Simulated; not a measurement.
# Co2Mn4O8, PBE +U: a self-consistent calculation at fixed positions

Program: an electronic-structure code (development build), plane waves with its own PAW datasets. The cell is a known structure type with other elements put in, at an estimated volume. It was generated, and needn't be a real material.

## Input

Lengths are in Å, energies in eV and positions fractional. Keys for the starting density, mixing and convergence are left out.

```yaml
crystal:
  lattice:
    - [0.0, 4.16945021, 4.16945021]
    - [4.16945021, 0.0, 4.16945021]
    - [4.16945021, 4.16945021, 0.0]
  atoms:
    - { symbol: Co, position: [0.125, 0.125, 0.125], spin: 3.0 }
    - { symbol: Co, position: [0.875, 0.875, 0.875], spin: 3.0 }
    - { symbol: Mn, position: [0.5, 0.5, 0.5], spin: -4.5 }
    - { symbol: Mn, position: [0.0, 0.5, 0.5], spin: -4.5 }
    - { symbol: Mn, position: [0.5, 0.5, 0.0], spin: -4.5 }
    - { symbol: Mn, position: [0.5, 0.0, 0.5], spin: -4.5 }
    - { symbol: O, position: [0.2607, 0.2607, 0.2607] }
    - { symbol: O, position: [0.2821, 0.7393, 0.7393] }
    - { symbol: O, position: [0.2607, 0.2607, 0.7179] }
    - { symbol: O, position: [0.7393, 0.2821, 0.7393] }
    - { symbol: O, position: [0.7179, 0.2607, 0.2607] }
    - { symbol: O, position: [0.7393, 0.7393, 0.7393] }
    - { symbol: O, position: [0.2607, 0.7179, 0.2607] }
    - { symbol: O, position: [0.7393, 0.7393, 0.2821] }
kpoints:
  mp_grid: { grid: [4, 4, 4], shift: [0.0, 0.0, 0.0] }
magnetization:
  spin_polarized: true
scf:
  occupations: { method: fermi_dirac }
hamiltonian:
  pseudopotentials: { kind: paw }
  xc: pbe
  hubbard:
    projectors: all-electron-ortho-atomic
    sites: [{ species: Mn, l: d, u_eff: 1.91 }]
basis:
  ecutwfc: 420
```

## Result

- Free energy: -30383.4255 eV per cell, -2170.2447 eV per atom (its zero depends on the PAW datasets)
- Energy extrapolated to zero smearing: -30383.3326 eV per cell
- Valence electrons: 142
- k-points at the start of the run: 8
- Spin: collinear
- Total spin moment of the cell: about -10.0 μB

Electrons near each atom are the smooth valence density's integral over a sphere (radii in Å: Co 1.39, Mn 1.40, O 0.95). The spheres may overlap, only waves up to 11 Å⁻¹ are summed, and the values aren't ionic charges. The spin moments are the program's own, from other spheres that don't overlap.

| Atom | Electrons | Spin moment, μB |
|---|---|---|
| Co 1 | 16.75 | 2.32 |
| Co 2 | 16.75 | 2.32 |
| Mn 3 | 15.05 | -3.42 |
| Mn 4 | 15.05 | -3.42 |
| Mn 5 | 15.05 | -3.42 |
| Mn 6 | 15.05 | -3.42 |
| O 7 | 5.73 | 0.09 |
| O 8 | 5.73 | 0.09 |
| O 9 | 5.73 | 0.09 |
| O 10 | 5.73 | 0.09 |
| O 11 | 5.73 | 0.09 |
| O 12 | 5.73 | 0.09 |
| O 13 | 5.73 | 0.09 |
| O 14 | 5.73 | 0.09 |

Long-wave Fourier components of the smooth valence density, as its integral over the cell times exp(-iG·r), in electrons:

| h k l | d, Å | Re | Im |
|---|---|---|---|
| 0 0 1 | 4.814 | -8.65 | 0.00 |
| 0 1 0 | 4.814 | -8.65 | 0.00 |
| 1 0 0 | 4.814 | -8.65 | 0.00 |
| 1 1 1 | 4.814 | 8.65 | 0.00 |
| 0 1 -1 | 2.948 | 25.3 | 0.00 |
| 1 0 -1 | 2.948 | 25.3 | 0.00 |
| 1 1 2 | 2.948 | -25.3 | 0.00 |
| 1 -1 0 | 2.948 | 25.3 | 0.00 |
| 1 2 1 | 2.948 | -25.3 | 0.00 |
| 2 1 1 | 2.948 | -25.3 | 0.00 |
| 0 1 2 | 2.514 | -33.2 | 0.00 |
| 0 2 1 | 2.514 | -33.2 | 0.00 |
| 1 0 2 | 2.514 | -33.2 | 0.00 |
| 1 1 -1 | 2.514 | 33.2 | 0.00 |

This state isn't known to be the ground state.
